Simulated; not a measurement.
# Fe4C4O12, PBE +U: a self-consistent calculation at fixed positions

Program: an electronic-structure code (development build), plane waves with its own PAW datasets. The cell matches entry 5000036 of the Crystallography Open Database, at 0.993 times its volume per atom.

## Input

Lengths are in Å, energies in eV and positions fractional. Keys for the starting density, mixing and convergence are left out.

```yaml
crystal:
  lattice:
    - [2.34055212, 1.35132013, 5.11506125]
    - [-4.68110424, 2.70264026, 10.23012249]
    - [0.0, -2.70264026, 5.11506125]
  atoms:
    - { symbol: Fe, position: [0.0, 0.0, 0.0], spin: 4.0 }
    - { symbol: Fe, position: [0.0, 0.5, 0.0], spin: 4.0 }
    - { symbol: Fe, position: [0.5, 0.25, 0.5], spin: -4.0 }
    - { symbol: Fe, position: [0.5, 0.75, 0.5], spin: -4.0 }
    - { symbol: C, position: [0.25, 0.125, 0.25], spin: 0.0 }
    - { symbol: C, position: [0.25, 0.625, 0.25], spin: 0.0 }
    - { symbol: C, position: [0.75, 0.375, 0.75], spin: 0.0 }
    - { symbol: C, position: [0.75, 0.875, 0.75], spin: 0.0 }
    - { symbol: O, position: [0.52427, 0.487865, 0.25], spin: 0.0 }
    - { symbol: O, position: [0.52427, 0.987865, 0.25], spin: 0.0 }
    - { symbol: O, position: [0.25, 0.262135, 0.97573], spin: 0.0 }
    - { symbol: O, position: [0.25, 0.762135, 0.97573], spin: 0.0 }
    - { symbol: O, position: [0.97573, 0.125, 0.52427], spin: 0.0 }
    - { symbol: O, position: [0.97573, 0.625, 0.52427], spin: 0.0 }
    - { symbol: O, position: [0.47573, 0.012135, 0.75], spin: 0.0 }
    - { symbol: O, position: [0.47573, 0.512135, 0.75], spin: 0.0 }
    - { symbol: O, position: [0.75, 0.237865, 0.02427], spin: 0.0 }
    - { symbol: O, position: [0.75, 0.737865, 0.02427], spin: 0.0 }
    - { symbol: O, position: [0.02427, 0.375, 0.47573], spin: 0.0 }
    - { symbol: O, position: [0.02427, 0.875, 0.47573], spin: 0.0 }
kpoints:
  mp_grid: { grid: [5, 3, 5], shift: [0.5, 0.5, 0.5] }
magnetization:
  spin_polarized: true
scf:
  occupations: { method: fermi_dirac }
hamiltonian:
  pseudopotentials: { kind: paw }
  xc: pbe
  hubbard:
    projectors: all-electron-ortho-atomic
    sites: [{ species: Fe, l: d, u_eff: 3.53 }]
basis:
  ecutwfc: 420
```

## Result

- Free energy: -25726.3657 eV per cell, -1286.3183 eV per atom (its zero depends on the PAW datasets)
- Energy extrapolated to zero smearing: -25726.3657 eV per cell
- Valence electrons: 152
- k-points at the start of the run: 38
- Spin: collinear
- Total spin moment of the cell: about 0.0 μB

Electrons near each atom are the smooth valence density's integral over a sphere (radii in Å: Fe 1.40, C 1.06, O 0.95). The spheres may overlap, only waves up to 11 Å⁻¹ are summed, and the values aren't ionic charges. The spin moments are the program's own, from other spheres that don't overlap.

| Atom | Electrons | Spin moment, μB |
|---|---|---|
| Fe 1 | 15.28 | 3.46 |
| Fe 2 | 15.28 | 3.46 |
| Fe 3 | 15.28 | -3.46 |
| Fe 4 | 15.28 | -3.46 |
| C 5 | 5.99 | 0.00 |
| C 6 | 5.99 | 0.00 |
| C 7 | 5.99 | 0.00 |
| C 8 | 5.99 | 0.00 |
| O 9 | 6.00 | 0.00 |
| O 10 | 6.00 | 0.00 |
| O 11 | 6.00 | 0.00 |
| O 12 | 6.00 | 0.00 |
| O 13 | 6.00 | 0.00 |
| O 14 | 6.00 | 0.00 |
| O 15 | 6.00 | 0.00 |
| O 16 | 6.00 | 0.00 |
| O 17 | 6.00 | 0.00 |
| O 18 | 6.00 | 0.00 |
| O 19 | 6.00 | 0.00 |
| O 20 | 6.00 | 0.00 |

Long-wave Fourier components of the smooth valence density, as its integral over the cell times exp(-iG·r), in electrons:

| h k l | d, Å | Re | Im |
|---|---|---|---|
| 0 0 1 | 3.920 | 0.06 | 0.00 |
| 1 0 0 | 3.920 | -0.06 | 0.00 |
| 1 2 0 | 3.584 | 26.1 | 0.00 |
| 1 0 1 | 3.584 | 25.9 | 0.00 |
| 0 2 1 | 3.584 | 26.1 | 0.00 |
| 1 2 2 | 2.786 | 62.5 | 0.00 |
| 2 2 1 | 2.786 | 62.5 | 0.00 |
| 1 4 1 | 2.786 | 62.5 | 0.00 |
| 2 4 2 | 2.558 | -13.1 | 0.00 |
| 2 4 1 | 2.447 | -0.35 | 0.00 |
| 1 4 2 | 2.447 | 0.35 | 0.00 |
| 0 2 -1 | 2.341 | 25.7 | 0.00 |
| 1 0 -1 | 2.341 | 25.8 | 0.00 |
| 1 -2 0 | 2.341 | 25.7 | 0.00 |

This state isn't known to be the ground state.
